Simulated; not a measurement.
# NaS2Cu, a composed functional: a self-consistent calculation at fixed positions

Program: an electronic-structure code (development build), plane waves with its own PAW datasets. The cell is a known structure type with other elements put in, at an estimated volume. It was generated, and needn't be a real material.

## Input

Lengths are in Å, energies in eV and positions fractional. Keys for the starting density, mixing and convergence are left out.

```yaml
crystal:
  lattice:
    - [3.51083867, 0.0, 0.0]
    - [-1.75541933, 3.04048209, 0.0]
    - [-1.75541933, 1.0134937, 6.45409286]
  atoms:
    - { symbol: Na, position: [0.5, 0.5, 0.5] }
    - { symbol: S, position: [0.263, 0.737, 0.789] }
    - { symbol: S, position: [0.737, 0.263, 0.211] }
    - { symbol: Cu, position: [0.0, 0.0, 0.0] }
kpoints:
  mp_grid: { grid: [6, 6, 3], shift: [0.0, 0.0, 0.0] }
magnetization:
  spin_polarized: false
scf:
  occupations: { method: fermi_dirac, width: 0.0318 }
  lower_state_search: "off"
hamiltonian:
  pseudopotentials: { kind: paw }
  xc: { exchange: r2scan, correlation: pbe }
basis:
  ecutwfc: 500
```

## Result

- Free energy: -9932.8260 eV per cell, -2483.2065 eV per atom (its zero depends on the PAW datasets)
- Energy extrapolated to zero smearing: -9932.8195 eV per cell
- Valence electrons: 40
- k-points at the start of the run: 34
- Spin: not polarised

Electrons near each atom are the smooth valence density's integral over a sphere (radii in Å: Na 1.40, S 1.32, Cu 1.40). The spheres may overlap, only waves up to 11 Å⁻¹ are summed, and the values aren't ionic charges.

| Atom | Electrons |
|---|---|
| Na 1 | 8.37 |
| S 2 | 5.32 |
| S 3 | 5.32 |
| Cu 4 | 18.49 |

Long-wave Fourier components of the smooth valence density, as its integral over the cell times exp(-iG·r), in electrons:

| h k l | d, Å | Re | Im |
|---|---|---|---|
| 0 0 1 | 6.454 | 12.0 | 0.00 |
| 0 0 2 | 3.227 | 16.5 | 0.00 |
| 0 1 0 | 3.004 | 7.41 | 0.00 |
| 1 0 0 | 3.004 | 7.41 | 0.00 |
| 1 -1 -1 | 3.004 | 7.41 | 0.00 |
| 0 1 1 | 2.901 | 16.0 | 0.00 |
| 1 0 -1 | 2.901 | 16.0 | 0.00 |
| 1 -1 0 | 2.901 | 16.0 | 0.00 |
| 0 1 -1 | 2.575 | 23.2 | 0.00 |
| 1 0 1 | 2.575 | 23.2 | 0.00 |
| 1 -1 -2 | 2.575 | 23.2 | 0.00 |
| 0 1 2 | 2.391 | 5.66 | 0.00 |
| 1 0 -2 | 2.391 | 5.66 | 0.00 |
| 1 -1 1 | 2.391 | 5.67 | 0.00 |

This state isn't known to be the ground state.
